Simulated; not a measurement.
# O2Pb2P2Ca2, r2SCAN: a self-consistent calculation at fixed positions

Program: an electronic-structure code (development build), plane waves with its own PAW datasets. The cell is a known structure type with other elements put in, then strained and with its atoms displaced. It was generated, and needn't be a real material.

## Input

Lengths are in Å, energies in eV and positions fractional. Keys for the starting density, mixing and convergence are left out.

```yaml
crystal:
  lattice:
    - [2.790491, 2.815996, -0.033199]
    - [2.761681, -2.787186, 0.053805]
    - [-0.052245, 0.220595, -14.179793]
  atoms:
    - { symbol: O, position: [0.241063, 0.216291, 0.987078] }
    - { symbol: O, position: [0.748125, 0.772648, 0.00112] }
    - { symbol: Pb, position: [0.239634, 0.756369, 0.912046] }
    - { symbol: Pb, position: [0.725655, 0.234841, 0.090502] }
    - { symbol: P, position: [0.26269, 0.227607, 0.505373] }
    - { symbol: P, position: [0.720282, 0.734801, 0.502109] }
    - { symbol: Ca, position: [0.237679, 0.725015, 0.610431] }
    - { symbol: Ca, position: [0.714626, 0.215813, 0.403593] }
kpoints:
  mp_grid: { grid: [5, 5, 2], shift: [0.0, 0.5, 0.0] }
magnetization:
  spin_polarized: false
scf:
  occupations: { method: fermi_dirac }
  lower_state_search: "off"
hamiltonian:
  pseudopotentials: { kind: paw }
  xc: r2scan
basis:
  ecutwfc: 500
```

## Result

- Free energy: -30138.2315 eV per cell, -3767.2789 eV per atom (its zero depends on the PAW datasets)
- Energy extrapolated to zero smearing: -30138.1886 eV per cell
- Valence electrons: 70
- k-points at the start of the run: 26
- Spin: not polarised

Electrons near each atom are the smooth valence density's integral over a sphere (radii in Å: O 0.95, Pb 1.40, P 1.39, Ca 1.40). The spheres may overlap, only waves up to 11 Å⁻¹ are summed, and the values aren't ionic charges.

| Atom | Electrons |
|---|---|
| O 1 | 5.68 |
| O 2 | 5.66 |
| Pb 3 | 12.04 |
| Pb 4 | 11.90 |
| P 5 | 4.84 |
| P 6 | 4.81 |
| Ca 7 | 8.90 |
| Ca 8 | 9.06 |

Long-wave Fourier components of the smooth valence density, as its integral over the cell times exp(-iG·r), in electrons:

| h k l | d, Å | Re | Im |
|---|---|---|---|
| 0 0 1 | 14.174 | 9.78 | 1.16 |
| 0 0 2 | 7.087 | 35.5 | -0.07 |
| 0 0 3 | 4.725 | 6.77 | 1.07 |
| 1 0 0 | 3.964 | -2.34 | -0.29 |
| 0 1 0 | 3.922 | 3.48 | 0.17 |
| 1 0 1 | 3.834 | 19.4 | 1.90 |
| 0 1 -1 | 3.807 | 19.5 | 2.14 |
| 1 0 -1 | 3.801 | -17.2 | -2.58 |
| 0 1 1 | 3.754 | -14.8 | -1.18 |
| 0 0 4 | 3.544 | -7.32 | 3.23 |
| 1 0 2 | 3.484 | 3.13 | 0.79 |
| 0 1 -2 | 3.472 | 5.45 | -2.59 |
| 1 0 -2 | 3.435 | -5.31 | 0.85 |
| 0 1 2 | 3.393 | -0.17 | 1.22 |

This state isn't known to be the ground state.
